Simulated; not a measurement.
# Ba2MgWC6, a composed functional: a self-consistent calculation at fixed positions

Program: an electronic-structure code (development build), plane waves with its own PAW datasets. The cell is a known structure type with other elements put in, at an estimated volume. It was generated, and needn't be a real material.

## Input

Lengths are in Å, energies in eV and positions fractional. Keys for the starting density, mixing and convergence are left out.

```yaml
crystal:
  lattice:
    - [0.0, 3.99078721, 3.99078721]
    - [3.99078721, 0.0, 3.99078721]
    - [3.99078721, 3.99078721, 0.0]
  atoms:
    - { symbol: Ba, position: [0.25, 0.25, 0.25] }
    - { symbol: Ba, position: [0.75, 0.75, 0.75] }
    - { symbol: Mg, position: [0.0, 0.0, 0.0] }
    - { symbol: W, position: [0.5, 0.5, 0.5] }
    - { symbol: C, position: [0.73797, 0.26203, 0.26203] }
    - { symbol: C, position: [0.26203, 0.73797, 0.26203] }
    - { symbol: C, position: [0.26203, 0.73797, 0.73797] }
    - { symbol: C, position: [0.73797, 0.26203, 0.73797] }
    - { symbol: C, position: [0.26203, 0.26203, 0.73797] }
    - { symbol: C, position: [0.73797, 0.73797, 0.26203] }
kpoints:
  mp_grid: { grid: [4, 4, 4], shift: [0.0, 0.0, 0.0] }
magnetization:
  spin_polarized: false
scf:
  occupations: { method: fermi_dirac, width: 0.0259 }
  lower_state_search: "off"
hamiltonian:
  pseudopotentials: { kind: paw }
  xc:
    exchange: { pbe: { weight: 1.0, kappa: 1.201, mu: 0.1613 } }
    correlation: lyp
basis:
  ecutwfc: 420
```

## Result

- Free energy: -25462.3846 eV per cell, -2546.2385 eV per atom (its zero depends on the PAW datasets)
- Energy extrapolated to zero smearing: -25462.3712 eV per cell
- Valence electrons: 68
- k-points at the start of the run: 8
- Spin: not polarised

Electrons near each atom are the smooth valence density's integral over a sphere (radii in Å: Ba 1.40, Mg 1.40, W 1.40, C 1.06). The spheres may overlap, only waves up to 11 Å⁻¹ are summed, and the values aren't ionic charges.

| Atom | Electrons |
|---|---|
| Ba 1 | 7.60 |
| Ba 2 | 7.60 |
| Mg 3 | 10.15 |
| W 4 | 14.36 |
| C 5 | 3.73 |
| C 6 | 3.73 |
| C 7 | 3.73 |
| C 8 | 3.73 |
| C 9 | 3.73 |
| C 10 | 3.73 |

Long-wave Fourier components of the smooth valence density, as its integral over the cell times exp(-iG·r), in electrons:

| h k l | d, Å | Re | Im |
|---|---|---|---|
| 0 0 1 | 4.608 | -3.38 | 0.00 |
| 0 1 0 | 4.608 | -3.38 | 0.00 |
| 1 0 0 | 4.608 | -3.38 | 0.00 |
| 1 1 1 | 4.608 | -3.38 | 0.00 |
| 0 1 1 | 3.991 | 13.0 | 0.00 |
| 1 0 1 | 3.991 | 13.0 | 0.00 |
| 1 1 0 | 3.991 | 13.0 | 0.00 |
| 1 2 1 | 2.822 | 15.7 | 0.00 |
| 2 1 1 | 2.822 | 15.7 | 0.00 |
| 0 1 -1 | 2.822 | 15.7 | 0.00 |
| 1 0 -1 | 2.822 | 15.7 | 0.00 |
| 1 1 2 | 2.822 | 15.7 | 0.00 |
| 1 -1 0 | 2.822 | 15.7 | 0.00 |
| 0 1 2 | 2.406 | 1.19 | 0.00 |

This state isn't known to be the ground state.
